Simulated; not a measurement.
# Cl2Ag5S4Se, LDA: a self-consistent calculation at fixed positions

Program: an electronic-structure code (development build), plane waves with its own PAW datasets. The cell is a known structure type with other elements put in, at an estimated volume. It was generated, and needn't be a real material.

## Input

Lengths are in Å, energies in eV and positions fractional. Keys for the starting density, mixing and convergence are left out.

```yaml
crystal:
  lattice:
    - [-7.5964, 0.0, 0.0]
    - [0.0, 0.0, 6.416287]
    - [0.0, 5.712423, 3.208144]
  atoms:
    - { symbol: Cl, position: [0.5, 0.29, 0.6536] }
    - { symbol: Cl, position: [0.5, 0.9436, 0.3464] }
    - { symbol: Ag, position: [0.7792, 0.68167, 0.38202] }
    - { symbol: Ag, position: [0.2208, 0.06369, 0.61798] }
    - { symbol: Ag, position: [0.2208, 0.68167, 0.38202] }
    - { symbol: Ag, position: [0.7792, 0.06369, 0.61798] }
    - { symbol: S, position: [0.0, 0.11184, 0.29612] }
    - { symbol: S, position: [0.0, 0.40796, 0.70388] }
    - { symbol: Ag, position: [0.5, 0.40207, 0.0] }
    - { symbol: S, position: [0.7723, 0.6499, 0.0] }
    - { symbol: S, position: [0.2277, 0.6499, 0.0] }
    - { symbol: Se, position: [0.0, 0.4602, 0.0] }
kpoints:
  mp_grid: { grid: [3, 3, 3], shift: [0.5, 0.0, 0.5] }
magnetization:
  spin_polarized: false
scf:
  occupations: { method: cold, width: 0.0572 }
  lower_state_search: "off"
hamiltonian:
  pseudopotentials: { kind: paw }
  xc: lda
basis:
  ecutwfc: 420
```

## Result

- Free energy: -48238.5540 eV per cell, -4019.8795 eV per atom (its zero depends on the PAW datasets)
- Energy extrapolated to zero smearing: -48238.5522 eV per cell
- Valence electrons: 149
- k-points at the start of the run: 8
- Spin: not polarised

Electrons near each atom are the smooth valence density's integral over a sphere (radii in Å: Cl 1.28, Ag 1.40, S 1.32, Se 1.40). The spheres may overlap, only waves up to 11 Å⁻¹ are summed, and the values aren't ionic charges.

| Atom | Electrons |
|---|---|
| Cl 1 | 6.13 |
| Cl 2 | 6.13 |
| Ag 3 | 17.90 |
| Ag 4 | 17.90 |
| Ag 5 | 17.90 |
| Ag 6 | 17.90 |
| S 7 | 5.38 |
| S 8 | 5.38 |
| Ag 9 | 17.90 |
| S 10 | 5.41 |
| S 11 | 5.41 |
| Se 12 | 15.80 |

Long-wave Fourier components of the smooth valence density, as its integral over the cell times exp(-iG·r), in electrons:

| h k l | d, Å | Re | Im |
|---|---|---|---|
| 1 0 0 | 7.596 | 9.35 | 0.00 |
| 0 0 1 | 5.712 | -18.5 | 0.00 |
| 0 1 0 | 5.594 | -12.1 | 2.66 |
| 0 1 1 | 5.594 | -12.1 | 2.66 |
| 1 0 1 | 4.566 | -6.34 | 0.00 |
| 1 0 -1 | 4.566 | -6.34 | 0.00 |
| 1 1 0 | 4.505 | -1.48 | 7.98 |
| 1 1 1 | 4.505 | -1.48 | 7.98 |
| 1 -1 0 | 4.505 | -1.48 | -7.98 |
| 1 -1 -1 | 4.505 | -1.48 | -7.98 |
| 2 0 0 | 3.798 | -18.2 | 0.00 |
| 0 1 2 | 3.275 | -64.0 | -29.5 |
| 0 1 -1 | 3.275 | -64.0 | -29.5 |
| 0 2 1 | 3.208 | 6.04 | 58.3 |

This state isn't known to be the ground state.
